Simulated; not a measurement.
# Rh6Lu2B2PtV3, PBE: a self-consistent calculation at fixed positions

Program: an electronic-structure code (development build), plane waves with its own PAW datasets. The cell is a stack of two films. It was generated, and needn't be a real material.

## Input

Lengths are in Å, energies in eV and positions fractional. Keys for the starting density, mixing and convergence are left out.

```yaml
crystal:
  lattice:
    - [4.063934, -0.04086, 0.019181]
    - [0.04086, -4.019457, 0.002512]
    - [0.059594, -0.007804, 12.564555]
  atoms:
    - { symbol: Rh, position: [0.781266, 0.950129, 0.255387] }
    - { symbol: Rh, position: [0.79961, 0.935173, 0.615054] }
    - { symbol: Rh, position: [0.794015, 0.474535, 0.089739] }
    - { symbol: Rh, position: [0.787559, 0.418444, 0.439104] }
    - { symbol: Rh, position: [0.293186, 0.956541, 0.088436] }
    - { symbol: Rh, position: [0.270832, 0.962842, 0.427652] }
    - { symbol: Lu, position: [0.301982, 0.444183, 0.257385] }
    - { symbol: Lu, position: [0.275394, 0.447172, 0.60265] }
    - { symbol: B, position: [0.820251, 0.918531, 0.090194] }
    - { symbol: B, position: [0.793084, 0.94886, 0.43261] }
    - { symbol: Pt, position: [0.859691, 0.534943, 0.776] }
    - { symbol: V, position: [0.387902, 0.549687, 0.922996] }
    - { symbol: V, position: [0.868511, 0.03614, 0.914919] }
    - { symbol: V, position: [0.372587, 0.024651, 0.778272] }
kpoints:
  mp_grid: { grid: [5, 5, 2], shift: [0.0, 0.5, 0.5] }
magnetization:
  spin_polarized: false
scf:
  occupations: { method: fermi_dirac }
  lower_state_search: "off"
hamiltonian:
  pseudopotentials: { kind: paw }
  xc: pbe
basis:
  ecutwfc: 420
```

## Result

- Free energy: -89460.0896 eV per cell, -6390.0064 eV per atom (its zero depends on the PAW datasets)
- Energy extrapolated to zero smearing: -89459.8808 eV per cell
- Valence electrons: 215
- k-points at the start of the run: 25
- Spin: not polarised

Electrons near each atom are the smooth valence density's integral over a sphere (radii in Å: Rh 1.40, Lu 1.40, B 1.15, Pt 1.40, V 1.40). The spheres may overlap, only waves up to 11 Å⁻¹ are summed, and the values aren't ionic charges.

| Atom | Electrons |
|---|---|
| Rh 1 | 16.48 |
| Rh 2 | 16.34 |
| Rh 3 | 16.71 |
| Rh 4 | 16.65 |
| Rh 5 | 16.59 |
| Rh 6 | 16.60 |
| Lu 7 | 23.03 |
| Lu 8 | 23.09 |
| B 9 | 3.89 |
| B 10 | 3.59 |
| Pt 11 | 17.14 |
| V 12 | 12.10 |
| V 13 | 12.25 |
| V 14 | 12.18 |

Long-wave Fourier components of the smooth valence density, as its integral over the cell times exp(-iG·r), in electrons:

| h k l | d, Å | Re | Im |
|---|---|---|---|
| 0 0 1 | 12.564 | -8.81 | -7.01 |
| 0 0 2 | 6.282 | -7.02 | -10.0 |
| 0 0 3 | 4.188 | -3.92 | 6.98 |
| 1 0 0 | 4.063 | 0.59 | -5.78 |
| 0 1 0 | 4.019 | -11.6 | -2.27 |
| 1 0 1 | 3.877 | -7.50 | 12.2 |
| 1 0 -1 | 3.855 | 3.46 | 2.43 |
| 0 1 1 | 3.829 | 1.31 | 4.65 |
| 0 1 -1 | 3.827 | 8.25 | 9.45 |
| 1 0 2 | 3.426 | -3.13 | 0.92 |
| 1 0 -2 | 3.397 | 8.19 | 2.84 |
| 0 1 2 | 3.387 | 7.71 | 7.10 |
| 0 1 -2 | 3.384 | 4.20 | -7.55 |
| 0 0 4 | 3.141 | -6.83 | -9.39 |

This state isn't known to be the ground state.
